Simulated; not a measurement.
# Mn4Rh4, a composed functional: a self-consistent calculation at fixed positions

Program: an electronic-structure code (development build), plane waves with its own PAW datasets. The cell is strained, with displaced atoms. It was generated, and needn't be a real material.

## Input

Lengths are in Å, energies in eV and positions fractional. Keys for the starting density, mixing and convergence are left out.

```yaml
crystal:
  lattice:
    - [3.923166, 0.054557, 0.110863]
    - [0.154983, 3.921533, 3.495134]
    - [0.045869, -3.972837, 3.551771]
  atoms:
    - { symbol: Mn, position: [0.462464, 0.747734, 0.266682] }
    - { symbol: Mn, position: [0.483057, 0.281705, 0.735046] }
    - { symbol: Rh, position: [0.025967, 0.505253, 0.995879] }
    - { symbol: Rh, position: [0.997381, 0.98944, 0.482182] }
    - { symbol: Rh, position: [0.508761, 0.261277, 0.234438] }
    - { symbol: Rh, position: [0.495299, 0.739646, 0.704512] }
    - { symbol: Mn, position: [0.03448, 0.971603, 0.005753] }
    - { symbol: Mn, position: [0.03953, 0.481578, 0.506186] }
kpoints:
  mp_grid: { grid: [5, 4, 4], shift: [0.0, 0.5, 0.0] }
magnetization:
  spin_polarized: false
scf:
  occupations: { method: fermi_dirac }
  lower_state_search: "off"
hamiltonian:
  pseudopotentials: { kind: paw }
  xc: { exchange: r2scan, correlation: pbesol }
basis:
  ecutwfc: 500
```

## Result

- Free energy: -41319.6784 eV per cell, -5164.9598 eV per atom (its zero depends on the PAW datasets)
- Energy extrapolated to zero smearing: -41319.4429 eV per cell
- Valence electrons: 128
- k-points at the start of the run: 40
- Spin: not polarised

Electrons near each atom are the smooth valence density's integral over a sphere (radii in Å: Mn 1.40, Rh 1.40). The spheres may overlap, only waves up to 11 Å⁻¹ are summed, and the values aren't ionic charges.

| Atom | Electrons |
|---|---|
| Mn 1 | 14.89 |
| Mn 2 | 14.72 |
| Rh 3 | 16.44 |
| Rh 4 | 16.45 |
| Rh 5 | 16.40 |
| Rh 6 | 16.52 |
| Mn 7 | 14.60 |
| Mn 8 | 14.84 |

Long-wave Fourier components of the smooth valence density, as its integral over the cell times exp(-iG·r), in electrons:

| h k l | d, Å | Re | Im |
|---|---|---|---|
| 0 0 1 | 5.294 | -5.21 | -1.72 |
| 0 1 0 | 5.212 | -4.90 | 2.50 |
| 0 1 -1 | 3.946 | -0.27 | 2.83 |
| 1 0 0 | 3.917 | -0.39 | -11.2 |
| 0 1 1 | 3.519 | -1.99 | -6.29 |
| 1 1 0 | 3.227 | 6.48 | 4.45 |
| 1 0 1 | 3.185 | 3.83 | -1.94 |
| 1 0 -1 | 3.114 | 4.47 | -0.35 |
| 1 -1 0 | 3.044 | 1.37 | 0.79 |
| 1 1 -1 | 2.820 | -0.79 | 7.43 |
| 1 -1 1 | 2.741 | -2.46 | -6.17 |
| 1 1 1 | 2.695 | -0.45 | -0.72 |
| 0 0 2 | 2.647 | 1.77 | -5.66 |
| 0 2 0 | 2.606 | -0.02 | 9.66 |

This state isn't known to be the ground state.
